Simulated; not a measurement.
# YB12, PBE: a self-consistent calculation at fixed positions

Program: an electronic-structure code (development build), plane waves with its own PAW datasets. The cell is strained, with displaced atoms. It was generated, and needn't be a real material.

## Input

Lengths are in Å, energies in eV and positions fractional. Keys for the starting density, mixing and convergence are left out.

```yaml
crystal:
  lattice:
    - [-0.00785, 3.815129, 3.834461]
    - [3.820533, -0.005594, 3.832205]
    - [3.816972, 3.809312, -0.002032]
  atoms:
    - { symbol: "Y", position: [0.961383, 0.007204, 0.044625] }
    - { symbol: B, position: [0.861888, 0.473903, 0.512422] }
    - { symbol: B, position: [0.86281, 0.554314, 0.159052] }
    - { symbol: B, position: [0.498521, 0.836153, 0.170579] }
    - { symbol: B, position: [0.535764, 0.83615, 0.478669] }
    - { symbol: B, position: [0.150107, 0.468748, 0.539217] }
    - { symbol: B, position: [0.469878, 0.190044, 0.492071] }
    - { symbol: B, position: [0.488272, 0.111808, 0.909044] }
    - { symbol: B, position: [0.147751, 0.48903, 0.868881] }
    - { symbol: B, position: [0.157254, 0.839167, 0.506389] }
    - { symbol: B, position: [0.485483, 0.492002, 0.860864] }
    - { symbol: B, position: [0.541303, 0.500978, 0.139614] }
    - { symbol: B, position: [0.819157, 0.180535, 0.488992] }
kpoints:
  mp_grid: { grid: [4, 4, 4], shift: [0.5, 0.0, 0.5] }
magnetization:
  spin_polarized: false
scf:
  occupations: { method: fermi_dirac }
  lower_state_search: "off"
hamiltonian:
  pseudopotentials: { kind: paw }
  xc: pbe
basis:
  ecutwfc: 420
```

## Result

- Free energy: -5719.0322 eV per cell, -439.9256 eV per atom (its zero depends on the PAW datasets)
- Energy extrapolated to zero smearing: -5719.0069 eV per cell
- Valence electrons: 47
- k-points at the start of the run: 32
- Spin: not polarised

Electrons near each atom are the smooth valence density's integral over a sphere (radii in Å: Y 1.40, B 1.15). The spheres may overlap, only waves up to 11 Å⁻¹ are summed, and the values aren't ionic charges.

| Atom | Electrons |
|---|---|
| Y 1 | 9.08 |
| B 2 | 3.45 |
| B 3 | 3.45 |
| B 4 | 3.77 |
| B 5 | 3.14 |
| B 6 | 3.39 |
| B 7 | 3.31 |
| B 8 | 3.23 |
| B 9 | 3.32 |
| B 10 | 2.98 |
| B 11 | 3.12 |
| B 12 | 3.14 |
| B 13 | 3.07 |

Long-wave Fourier components of the smooth valence density, as its integral over the cell times exp(-iG·r), in electrons:

| h k l | d, Å | Re | Im |
|---|---|---|---|
| 1 0 0 | 4.422 | 2.11 | 2.04 |
| 0 1 0 | 4.418 | 1.63 | -0.46 |
| 0 0 1 | 4.413 | 2.70 | -2.83 |
| 1 1 1 | 4.410 | 1.93 | 0.30 |
| 1 1 0 | 3.834 | 3.80 | 1.02 |
| 0 1 1 | 3.823 | 6.39 | -1.99 |
| 1 0 1 | 3.815 | 6.06 | 0.55 |
| 1 0 -1 | 2.709 | -0.54 | 1.32 |
| 1 2 1 | 2.706 | 0.30 | -1.84 |
| 2 1 1 | 2.704 | 0.97 | 1.42 |
| 1 -1 0 | 2.704 | 0.92 | 1.34 |
| 0 1 -1 | 2.704 | 1.03 | 2.38 |
| 1 1 2 | 2.696 | 0.76 | -0.42 |
| 2 1 0 | 2.312 | 5.33 | 2.08 |

This state isn't known to be the ground state.
